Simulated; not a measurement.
# KFe2Sb2, PBE: a self-consistent calculation at fixed positions

Program: an electronic-structure code (development build), plane waves with its own PAW datasets. The cell is a known structure type with other elements put in, then strained and with its atoms displaced. It was generated, and needn't be a real material.

## Input

Lengths are in Å, energies in eV and positions fractional. Keys for the starting density, mixing and convergence are left out.

```yaml
crystal:
  lattice:
    - [-0.000254, 3.895111, 0.01471]
    - [3.910452, -0.000254, -0.044059]
    - [2.03534, 1.920637, -7.105235]
  atoms:
    - { symbol: K, position: [0.998986, 0.009298, 0.993336] }
    - { symbol: Fe, position: [0.756988, 0.259653, 0.505902] }
    - { symbol: Fe, position: [0.221847, 0.748779, 0.487188] }
    - { symbol: Sb, position: [0.358544, 0.378198, 0.270311] }
    - { symbol: Sb, position: [0.646325, 0.646145, 0.723249] }
kpoints:
  mp_grid: { grid: [5, 5, 3], shift: [0.0, 0.5, 0.0] }
magnetization:
  spin_polarized: false
scf:
  occupations: { method: gaussian, width: 0.1888 }
  lower_state_search: "off"
hamiltonian:
  pseudopotentials: { kind: paw }
  xc: pbe
basis:
  ecutwfc: 420
```

## Result

- Free energy: -23467.1288 eV per cell, -4693.4258 eV per atom (its zero depends on the PAW datasets)
- Energy extrapolated to zero smearing: -23467.0643 eV per cell
- Valence electrons: 71
- k-points at the start of the run: 38
- Spin: not polarised

Electrons near each atom are the smooth valence density's integral over a sphere (radii in Å: K 1.40, Fe 1.40, Sb 1.40). The spheres may overlap, only waves up to 11 Å⁻¹ are summed, and the values aren't ionic charges.

| Atom | Electrons |
|---|---|
| K 1 | 7.90 |
| Fe 2 | 15.85 |
| Fe 3 | 15.86 |
| Sb 4 | 13.36 |
| Sb 5 | 13.37 |

Long-wave Fourier components of the smooth valence density, as its integral over the cell times exp(-iG·r), in electrons:

| h k l | d, Å | Re | Im |
|---|---|---|---|
| 0 0 1 | 7.089 | -26.0 | -0.40 |
| 0 1 1 | 3.791 | -5.03 | 0.64 |
| 1 0 0 | 3.763 | -4.16 | 0.42 |
| 1 0 1 | 3.749 | -12.7 | -0.17 |
| 0 1 0 | 3.747 | -8.80 | 0.74 |
| 0 0 2 | 3.545 | 11.1 | 0.77 |
| 0 1 2 | 3.046 | 16.9 | -0.48 |
| 1 0 -1 | 3.017 | 19.3 | -0.79 |
| 1 0 2 | 2.995 | 24.7 | 1.38 |
| 0 1 -1 | 2.980 | 19.0 | -1.89 |
| 1 -1 0 | 2.759 | -0.41 | -0.70 |
| 1 1 1 | 2.759 | -0.05 | -2.56 |
| 1 -1 -1 | 2.590 | 21.9 | 1.45 |
| 1 1 2 | 2.581 | 22.5 | 1.91 |

This state isn't known to be the ground state.
